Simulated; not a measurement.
# NbO3K, a composed functional: a self-consistent calculation at fixed positions

Program: an electronic-structure code (development build), plane waves with its own PAW datasets. The cell is strained, with displaced atoms. It was generated, and needn't be a real material.

## Input

Lengths are in Å, energies in eV and positions fractional. Keys for the starting density, mixing and convergence are left out.

```yaml
crystal:
  lattice:
    - [4.126761, 0.032095, -0.033493]
    - [0.032095, 4.098099, 0.033366]
    - [-0.034055, 0.033925, 4.184033]
  atoms:
    - { symbol: Nb, position: [0.503206, 0.528499, 0.490123], spin: 1.0 }
    - { symbol: O, position: [0.51575, 0.512013, 0.043588] }
    - { symbol: K, position: [0.00327, 0.003288, 0.995731] }
    - { symbol: O, position: [0.502998, 0.011289, 0.546149] }
    - { symbol: O, position: [0.995021, 0.500581, 0.550355] }
kpoints:
  mp_grid: { grid: [3, 3, 3], shift: [0, 0, 0] }
magnetization:
  spin_polarized: true
scf:
  occupations: { method: fermi_dirac }
hamiltonian:
  pseudopotentials: { kind: paw }
  xc: { exchange: pbe, correlation: pbe, exx: { coeff: 0.219 } }
basis:
  ecutwfc: 420
```

## Result

The hybrid ran on the mesh above. Its free energy and density were then corrected to a 4×5×4 mesh, by adding the change that a PBE run showed between the two meshes.

- Free energy: -7799.3378 eV per cell, -1559.8676 eV per atom (its zero depends on the PAW datasets)
- Valence electrons: 40
- k-points at the start of the run: 14
- Spin: collinear, with every site's spin moment under 0.01 μB

Electrons near each atom are the smooth valence density's integral over a sphere (radii in Å: Nb 1.40, O 0.95, K 1.40). The spheres may overlap, only waves up to 11 Å⁻¹ are summed, and the values aren't ionic charges.

| Atom | Electrons |
|---|---|
| Nb 1 | 11.55 |
| O 2 | 5.73 |
| K 3 | 7.89 |
| O 4 | 5.72 |
| O 5 | 5.70 |

Long-wave Fourier components of the smooth valence density, as the integral over the cell of the density times exp(-iG·r), in electrons:

| h k l | d, Å | Re | Im |
|---|---|---|---|
| 0 0 1 | 4.183 | -7.22 | 1.33 |
| 1 0 0 | 4.126 | -7.37 | 0.84 |
| 0 1 0 | 4.097 | -7.25 | 1.44 |
| 1 0 -1 | 2.962 | 7.07 | -1.95 |
| 0 1 1 | 2.951 | 7.19 | 1.03 |
| 1 1 0 | 2.931 | 6.62 | -1.99 |
| 1 0 1 | 2.914 | 7.07 | 1.87 |
| 0 1 -1 | 2.903 | 6.57 | -2.29 |
| 1 -1 0 | 2.885 | 6.61 | 0.51 |
| 1 -1 -1 | 2.401 | 9.73 | 2.96 |
| 1 1 1 | 2.400 | 9.52 | -3.51 |
| 1 1 -1 | 2.400 | 10.1 | 3.49 |
| 1 -1 1 | 2.349 | 9.76 | -3.99 |
| 0 0 2 | 2.092 | 15.2 | -4.74 |

This state isn't known to be the ground state.
